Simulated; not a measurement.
# TeCs2Br6, r2SCAN: a self-consistent calculation at fixed positions

Program: an electronic-structure code (development build), plane waves with its own PAW datasets. The cell is a known structure type with other elements put in, then strained and with its atoms displaced. It was generated, and needn't be a real material.

## Input

Lengths are in Å, energies in eV and positions fractional. Keys for the starting density, mixing and convergence are left out.

```yaml
crystal:
  lattice:
    - [-0.109654, 5.561786, 5.217699]
    - [5.477005, -0.050251, 5.158297]
    - [5.48159, 5.506967, -0.054835]
  atoms:
    - { symbol: Te, position: [0.999987, 0.003287, 0.997479] }
    - { symbol: Cs, position: [0.260497, 0.257646, 0.24495] }
    - { symbol: Cs, position: [0.742804, 0.758043, 0.74875] }
    - { symbol: Br, position: [0.754873, 0.242627, 0.236667] }
    - { symbol: Br, position: [0.232929, 0.752912, 0.243447] }
    - { symbol: Br, position: [0.251351, 0.762253, 0.751225] }
    - { symbol: Br, position: [0.758873, 0.240441, 0.756947] }
    - { symbol: Br, position: [0.238544, 0.233607, 0.765592] }
    - { symbol: Br, position: [0.752655, 0.752838, 0.256825] }
kpoints:
  mp_grid: { grid: [3, 3, 3], shift: [0.5, 0.0, 0.0] }
magnetization:
  spin_polarized: false
scf:
  occupations: { method: fermi_dirac }
  lower_state_search: "off"
hamiltonian:
  pseudopotentials: { kind: paw }
  xc: r2scan
basis:
  ecutwfc: 500
```

## Result

- Free energy: -35134.4634 eV per cell, -3903.8293 eV per atom (its zero depends on the PAW datasets)
- Energy extrapolated to zero smearing: -35134.4634 eV per cell
- Valence electrons: 76
- k-points at the start of the run: 14
- Spin: not polarised

Electrons near each atom are the smooth valence density's integral over a sphere (radii in Å: Te 1.40, Cs 1.40, Br 1.40). The spheres may overlap, only waves up to 11 Å⁻¹ are summed, and the values aren't ionic charges.

| Atom | Electrons |
|---|---|
| Te 1 | 13.98 |
| Cs 2 | 6.68 |
| Cs 3 | 6.68 |
| Br 4 | 6.10 |
| Br 5 | 6.10 |
| Br 6 | 6.09 |
| Br 7 | 6.10 |
| Br 8 | 6.19 |
| Br 9 | 6.13 |

Long-wave Fourier components of the smooth valence density, as the integral over the cell of the density times exp(-iG·r), in electrons:

| h k l | d, Å | Re | Im |
|---|---|---|---|
| 1 0 0 | 6.354 | 14.5 | 0.09 |
| 0 0 1 | 6.274 | 15.1 | 0.17 |
| 0 1 0 | 6.259 | 15.5 | -0.17 |
| 1 1 1 | 6.188 | 17.1 | 0.05 |
| 1 0 1 | 5.559 | 11.6 | -0.44 |
| 0 1 1 | 5.532 | 11.6 | -0.03 |
| 1 1 0 | 5.215 | 11.4 | -0.17 |
| 1 -1 0 | 3.959 | 11.8 | 0.46 |
| 1 1 2 | 3.885 | 11.7 | -1.35 |
| 1 0 -1 | 3.836 | 11.5 | -0.56 |
| 2 1 1 | 3.804 | 11.6 | -1.41 |
| 0 1 -1 | 3.802 | 11.5 | -2.53 |
| 1 2 1 | 3.755 | 11.5 | -0.75 |
| 1 -1 -1 | 3.357 | 10.3 | 0.12 |

This state isn't known to be the ground state.
